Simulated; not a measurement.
# C2PtRb2, PBE: a self-consistent calculation at fixed positions

Program: an electronic-structure code (development build), plane waves with its own PAW datasets. The cell is strained, with displaced atoms. It was generated, and needn't be a real material.

## Input

Lengths are in Å, energies in eV and positions fractional. Keys for the starting density, mixing and convergence are left out.

```yaml
crystal:
  lattice:
    - [5.40117, 0.03078, 0.027314]
    - [-2.673929, 4.58994, 0.012021]
    - [0.02658, 0.028854, 4.989927]
  atoms:
    - { symbol: C, position: [0.000751, 0.001412, 0.38421] }
    - { symbol: C, position: [0.002994, 0.008111, 0.620619] }
    - { symbol: Pt, position: [0.993089, 0.997828, 0.000885] }
    - { symbol: Rb, position: [0.340155, 0.66889, 0.273605] }
    - { symbol: Rb, position: [0.669493, 0.329733, 0.718197] }
kpoints:
  mp_grid: { grid: [4, 4, 4], shift: [0.5, 0.0, 0.5] }
magnetization:
  spin_polarized: false
scf:
  occupations: { method: fermi_dirac }
  lower_state_search: "off"
hamiltonian:
  pseudopotentials: { kind: paw }
  xc: pbe
basis:
  ecutwfc: 420
```

## Result

- Free energy: -19559.4058 eV per cell, -3911.8812 eV per atom (its zero depends on the PAW datasets)
- Energy extrapolated to zero smearing: -19559.4057 eV per cell
- Valence electrons: 44
- k-points at the start of the run: 32
- Spin: not polarised

Electrons near each atom are the smooth valence density's integral over a sphere (radii in Å: C 1.06, Pt 1.40, Rb 1.40). The spheres may overlap, only waves up to 11 Å⁻¹ are summed, and the values aren't ionic charges.

| Atom | Electrons |
|---|---|
| C 1 | 4.64 |
| C 2 | 4.66 |
| Pt 3 | 17.47 |
| Rb 4 | 7.48 |
| Rb 5 | 7.48 |

Long-wave Fourier components of the smooth valence density, as its integral over the cell times exp(-iG·r), in electrons:

| h k l | d, Å | Re | Im |
|---|---|---|---|
| 0 0 1 | 4.989 | 7.79 | -0.07 |
| 1 0 0 | 4.682 | 14.8 | 0.76 |
| 1 -1 0 | 4.636 | 14.9 | 0.77 |
| 0 1 0 | 4.605 | 15.1 | -0.02 |
| 1 0 1 | 3.439 | 0.77 | 0.60 |
| 0 1 1 | 3.403 | 17.4 | 0.55 |
| 1 -1 1 | 3.401 | 17.2 | 0.21 |
| 1 -1 -1 | 3.391 | 0.79 | 0.74 |
| 1 0 -1 | 3.390 | 17.1 | 0.08 |
| 0 1 -1 | 3.365 | 0.52 | 0.45 |
| 2 -1 0 | 2.700 | 20.9 | 0.28 |
| 1 1 0 | 2.682 | 20.7 | 0.20 |
| 1 -2 0 | 2.656 | 20.5 | 0.08 |
| 0 0 2 | 2.495 | 3.44 | -0.41 |

This state isn't known to be the ground state.
